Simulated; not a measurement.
# O4Ti4Ge4, LDA: a self-consistent calculation at fixed positions

Program: an electronic-structure code (development build), plane waves with its own PAW datasets. The cell is a known structure type with other elements put in, then strained and with its atoms displaced. It was generated, and needn't be a real material.

## Input

Lengths are in Å, energies in eV and positions fractional. Keys for the starting density, mixing and convergence are left out.

```yaml
crystal:
  lattice:
    - [6.16716, -0.022565, -0.005123]
    - [-0.013568, 3.733411, 0.010662]
    - [-0.00491, 0.016997, 5.946852]
  atoms:
    - { symbol: O, position: [0.660578, 0.253572, 0.463521] }
    - { symbol: O, position: [0.876646, 0.754123, 0.92917] }
    - { symbol: O, position: [0.154505, 0.258845, 0.072676] }
    - { symbol: O, position: [0.395839, 0.737876, 0.556272] }
    - { symbol: Ti, position: [0.972118, 0.28781, 0.692675] }
    - { symbol: Ti, position: [0.500663, 0.763388, 0.178712] }
    - { symbol: Ti, position: [0.485746, 0.264998, 0.768063] }
    - { symbol: Ti, position: [0.011519, 0.687469, 0.355197] }
    - { symbol: Ge, position: [0.290242, 0.210606, 0.388388] }
    - { symbol: Ge, position: [0.19867, 0.733428, 0.892699] }
    - { symbol: Ge, position: [0.806956, 0.291729, 0.135347] }
    - { symbol: Ge, position: [0.679281, 0.718975, 0.614483] }
kpoints:
  mp_grid: { grid: [3, 5, 3], shift: [0.5, 0.0, 0.5] }
magnetization:
  spin_polarized: false
scf:
  occupations: { method: fermi_dirac }
  lower_state_search: "off"
hamiltonian:
  pseudopotentials: { kind: paw }
  xc: lda
basis:
  ecutwfc: 420
```

## Result

- Free energy: -28877.7524 eV per cell, -2406.4794 eV per atom (its zero depends on the PAW datasets)
- Energy extrapolated to zero smearing: -28877.6169 eV per cell
- Valence electrons: 128
- k-points at the start of the run: 23
- Spin: not polarised

Electrons near each atom are the smooth valence density's integral over a sphere (radii in Å: O 0.95, Ti 1.40, Ge 1.40). The spheres may overlap, only waves up to 11 Å⁻¹ are summed, and the values aren't ionic charges.

| Atom | Electrons |
|---|---|
| O 1 | 5.71 |
| O 2 | 5.63 |
| O 3 | 5.64 |
| O 4 | 5.77 |
| Ti 5 | 11.26 |
| Ti 6 | 11.11 |
| Ti 7 | 11.49 |
| Ti 8 | 11.33 |
| Ge 9 | 13.53 |
| Ge 10 | 13.49 |
| Ge 11 | 13.33 |
| Ge 12 | 14.26 |

Long-wave Fourier components of the smooth valence density, as its integral over the cell times exp(-iG·r), in electrons:

| h k l | d, Å | Re | Im |
|---|---|---|---|
| 1 0 0 | 6.167 | -0.54 | -0.18 |
| 0 0 1 | 5.947 | -5.95 | 1.67 |
| 1 0 -1 | 4.284 | 11.3 | -0.55 |
| 1 0 1 | 4.277 | 8.03 | -4.97 |
| 0 1 0 | 3.733 | -9.45 | 0.02 |
| 1 -1 0 | 3.204 | -6.42 | -2.49 |
| 1 1 0 | 3.183 | -4.48 | -8.01 |
| 0 1 1 | 3.170 | -5.60 | 0.15 |
| 0 1 -1 | 3.154 | 5.77 | 4.62 |
| 2 0 0 | 3.083 | -3.16 | 1.10 |
| 0 0 2 | 2.973 | -2.72 | -2.98 |
| 1 -1 -1 | 2.828 | -12.5 | -0.34 |
| 1 -1 1 | 2.814 | -11.9 | 6.61 |
| 1 1 1 | 2.811 | 8.80 | 4.54 |

This state isn't known to be the ground state.
